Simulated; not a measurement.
# O4Ni2, r2SCAN +U: a self-consistent calculation at fixed positions

Program: an electronic-structure code (development build), plane waves with its own PAW datasets. The cell is a known structure type with other elements put in, then strained and with its atoms displaced. It was generated, and needn't be a real material.

## Input

Lengths are in Å, energies in eV and positions fractional. Keys for the starting density, mixing and convergence are left out.

```yaml
crystal:
  lattice:
    - [4.360851, -0.035019, 0.033205]
    - [-0.035019, 4.460316, 0.016552]
    - [0.022857, 0.011393, 3.049824]
  atoms:
    - { symbol: O, position: [0.290885, 0.33923, 0.982854] }
    - { symbol: O, position: [0.221076, 0.760138, 0.532509] }
    - { symbol: O, position: [0.682935, 0.688963, 0.047117] }
    - { symbol: O, position: [0.813267, 0.179909, 0.472818] }
    - { symbol: Ni, position: [0.033851, 0.984993, 0.945874] }
    - { symbol: Ni, position: [0.539836, 0.473147, 0.505186] }
kpoints:
  mp_grid: { grid: [4, 4, 6], shift: [0.5, 0.0, 0.5] }
magnetization:
  spin_polarized: false
scf:
  occupations: { method: cold, width: 0.0102 }
  lower_state_search: "off"
hamiltonian:
  pseudopotentials: { kind: paw }
  xc: r2scan
  hubbard:
    projectors: all-electron-ortho-atomic
    sites: [{ species: Ni, l: d, u_eff: 6.14 }]
basis:
  ecutwfc: 500
```

## Result

- Free energy: -13950.9200 eV per cell, -2325.1533 eV per atom (its zero depends on the PAW datasets)
- Energy extrapolated to zero smearing: -13950.9200 eV per cell
- Valence electrons: 60
- k-points at the start of the run: 48
- Spin: not polarised

Electrons near each atom are the smooth valence density's integral over a sphere (radii in Å: O 0.95, Ni 1.38). The spheres may overlap, only waves up to 11 Å⁻¹ are summed, and the values aren't ionic charges.

| Atom | Electrons |
|---|---|
| O 1 | 5.54 |
| O 2 | 5.56 |
| O 3 | 5.57 |
| O 4 | 5.61 |
| Ni 5 | 18.09 |
| Ni 6 | 18.82 |

Eigenvalues of the Hubbard occupation matrices (for one spin):

- Ni 5 3d: 0.51 0.60 0.99 0.99 1.00
- Ni 6 3d: 0.50 0.59 0.99 0.99 0.99

Long-wave Fourier components of the smooth valence density, as its integral over the cell times exp(-iG·r), in electrons:

| h k l | d, Å | Re | Im |
|---|---|---|---|
| 0 1 0 | 4.460 | -2.00 | -0.22 |
| 1 0 0 | 4.360 | -0.34 | -0.02 |
| 1 -1 0 | 3.143 | 26.7 | -5.86 |
| 1 1 0 | 3.093 | 29.6 | -1.96 |
| 0 0 1 | 3.050 | -0.88 | 4.26 |
| 0 1 1 | 2.526 | 18.0 | 6.68 |
| 1 0 1 | 2.517 | 22.0 | -1.78 |
| 0 1 -1 | 2.508 | 18.5 | -0.63 |
| 1 0 -1 | 2.481 | 14.8 | -9.36 |
| 0 2 0 | 2.230 | 12.4 | 4.39 |
| 1 -1 1 | 2.195 | 13.4 | 3.83 |
| 1 1 1 | 2.189 | -12.2 | 3.85 |
| 1 -1 -1 | 2.183 | 9.71 | -2.18 |
| 2 0 0 | 2.180 | 9.55 | -9.66 |

This state isn't known to be the ground state.
